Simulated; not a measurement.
# Mn3Sn2, r2SCAN: a self-consistent calculation at fixed positions

Program: an electronic-structure code (development build), plane waves with its own PAW datasets. The cell is a crystal's, with a point defect. It was generated, and needn't be a real material.

## Input

Lengths are in Å, energies in eV and positions fractional. Keys for the starting density, mixing and convergence are left out.

```yaml
crystal:
  lattice:
    - [2.136775, 3.713249, -0.002824]
    - [-2.150959, 3.721438, -0.000951]
    - [-0.002328, -0.002708, 5.343938]
  atoms:
    - { symbol: Mn, position: [0.672387, 0.653554, 0.279928], spin: 4.5 }
    - { symbol: Mn, position: [0.930022, 0.989901, 0.032662], spin: 4.5 }
    - { symbol: Mn, position: [0.978307, 0.002217, 0.447073], spin: -4.5 }
    - { symbol: Sn, position: [0.325577, 0.333098, 0.244816] }
    - { symbol: Sn, position: [0.680065, 0.644281, 0.738684] }
kpoints:
  mp_grid: { grid: [5, 5, 4], shift: [0.0, 0.0, 0.0] }
magnetization:
  spin_polarized: true
scf:
  occupations: { method: fermi_dirac, width: 0.0638 }
hamiltonian:
  pseudopotentials: { kind: paw }
  xc: r2scan
basis:
  ecutwfc: 500
```

## Result

- Free energy: -23787.7628 eV per cell, -4757.5526 eV per atom (its zero depends on the PAW datasets)
- Energy extrapolated to zero smearing: -23787.7489 eV per cell
- Valence electrons: 73
- k-points at the start of the run: 51
- Spin: collinear
- Total spin moment of the cell: about 0.4 μB

Electrons near each atom are the smooth valence density's integral over a sphere (radii in Å: Mn 1.40, Sn 1.40). The spheres may overlap, only waves up to 11 Å⁻¹ are summed, and the values aren't ionic charges. The spin moments are the program's own, from other spheres that don't overlap.

| Atom | Electrons | Spin moment, μB |
|---|---|---|
| Mn 1 | 15.11 | 0.30 |
| Mn 2 | 14.59 | 3.23 |
| Mn 3 | 14.65 | -3.19 |
| Sn 4 | 12.75 | -0.01 |
| Sn 5 | 12.37 | -0.02 |

Long-wave Fourier components of the smooth valence density, as its integral over the cell times exp(-iG·r), in electrons:

| h k l | d, Å | Re | Im |
|---|---|---|---|
| 0 0 1 | 5.344 | -2.50 | -20.1 |
| 0 1 0 | 3.720 | 5.86 | 9.49 |
| 1 1 0 | 3.717 | 6.80 | -3.89 |
| 1 0 0 | 3.708 | 8.09 | 17.1 |
| 0 1 1 | 3.054 | -3.34 | -2.18 |
| 1 1 -1 | 3.053 | -6.39 | 6.06 |
| 0 1 -1 | 3.053 | 6.75 | -0.91 |
| 1 1 1 | 3.050 | 6.72 | 6.54 |
| 1 0 -1 | 3.048 | 4.75 | 0.75 |
| 1 0 1 | 3.045 | -3.69 | 0.27 |
| 0 0 2 | 2.672 | -7.37 | 4.16 |
| 1 1 -2 | 2.171 | 18.7 | 9.87 |
| 0 1 2 | 2.171 | 22.5 | -4.47 |
| 0 1 -2 | 2.170 | 26.3 | -5.97 |

This state isn't known to be the ground state.
